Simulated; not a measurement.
# SbN6EuK2, a composed functional: a self-consistent calculation at fixed positions

Program: an electronic-structure code (development build), plane waves with its own PAW datasets. The cell is a known structure type with other elements put in, then strained and with its atoms displaced. It was generated, and needn't be a real material.

## Input

Lengths are in Å, energies in eV and positions fractional. Keys for the starting density, mixing and convergence are left out.

```yaml
crystal:
  lattice:
    - [0.093761, 4.256325, 4.215757]
    - [4.388502, 0.040999, 4.26852]
    - [4.502302, 4.422887, -0.072801]
  atoms:
    - { symbol: Sb, position: [0.991399, 0.002164, 0.007791] }
    - { symbol: "N", position: [0.776632, 0.233692, 0.2303] }
    - { symbol: "N", position: [0.236029, 0.758085, 0.237601] }
    - { symbol: "N", position: [0.23192, 0.766858, 0.760421] }
    - { symbol: "N", position: [0.76797, 0.229153, 0.771188] }
    - { symbol: "N", position: [0.2335, 0.241807, 0.764006] }
    - { symbol: "N", position: [0.769302, 0.772177, 0.233215] }
    - { symbol: Eu, position: [0.500692, 0.49124, 0.502845] }
    - { symbol: K, position: [0.256498, 0.244247, 0.248804] }
    - { symbol: K, position: [0.755928, 0.746555, 0.748363] }
kpoints:
  mp_grid: { grid: [4, 4, 4], shift: [0.0, 0.5, 0.0] }
magnetization:
  spin_polarized: false
scf:
  occupations: { method: fermi_dirac }
  lower_state_search: standard
hamiltonian:
  pseudopotentials: { kind: paw }
  xc: { exchange: r2scan, correlation: pbe }
basis:
  ecutwfc: 500
```

## Result

- Free energy: -20655.4763 eV per cell, -2065.5476 eV per atom (its zero depends on the PAW datasets)
- Energy extrapolated to zero smearing: -20655.2878 eV per cell
- Valence electrons: 80
- k-points at the start of the run: 32
- Spin: not polarised

Electrons near each atom are the smooth valence density's integral over a sphere (radii in Å: Sb 1.40, N 1.02, Eu 1.40, K 1.40). The spheres may overlap, only waves up to 11 Å⁻¹ are summed, and the values aren't ionic charges.

| Atom | Electrons |
|---|---|
| Sb 1 | 14.02 |
| N 2 | 4.66 |
| N 3 | 4.62 |
| N 4 | 4.56 |
| N 5 | 4.66 |
| N 6 | 4.65 |
| N 7 | 4.70 |
| Eu 8 | 14.91 |
| K 9 | 7.87 |
| K 10 | 7.87 |

Long-wave Fourier components of the smooth valence density, as its integral over the cell times exp(-iG·r), in electrons:

| h k l | d, Å | Re | Im |
|---|---|---|---|
| 0 0 1 | 5.136 | 1.07 | -0.35 |
| 1 1 1 | 5.021 | 0.96 | -0.59 |
| 0 1 0 | 4.963 | 1.19 | -0.91 |
| 1 0 0 | 4.880 | 1.60 | 0.66 |
| 0 1 1 | 4.395 | 19.0 | -1.15 |
| 1 0 1 | 4.314 | 18.9 | 0.53 |
| 1 1 0 | 4.277 | 18.8 | 1.64 |
| 1 1 2 | 3.155 | 22.8 | -0.56 |
| 0 1 -1 | 3.083 | 22.4 | 0.92 |
| 1 0 -1 | 3.071 | 22.3 | 1.17 |
| 1 2 1 | 3.060 | 22.2 | 1.83 |
| 1 -1 0 | 3.008 | 21.9 | 0.11 |
| 2 1 1 | 2.994 | 21.8 | 0.53 |
| 0 1 2 | 2.684 | -1.03 | -1.13 |

This state isn't known to be the ground state.
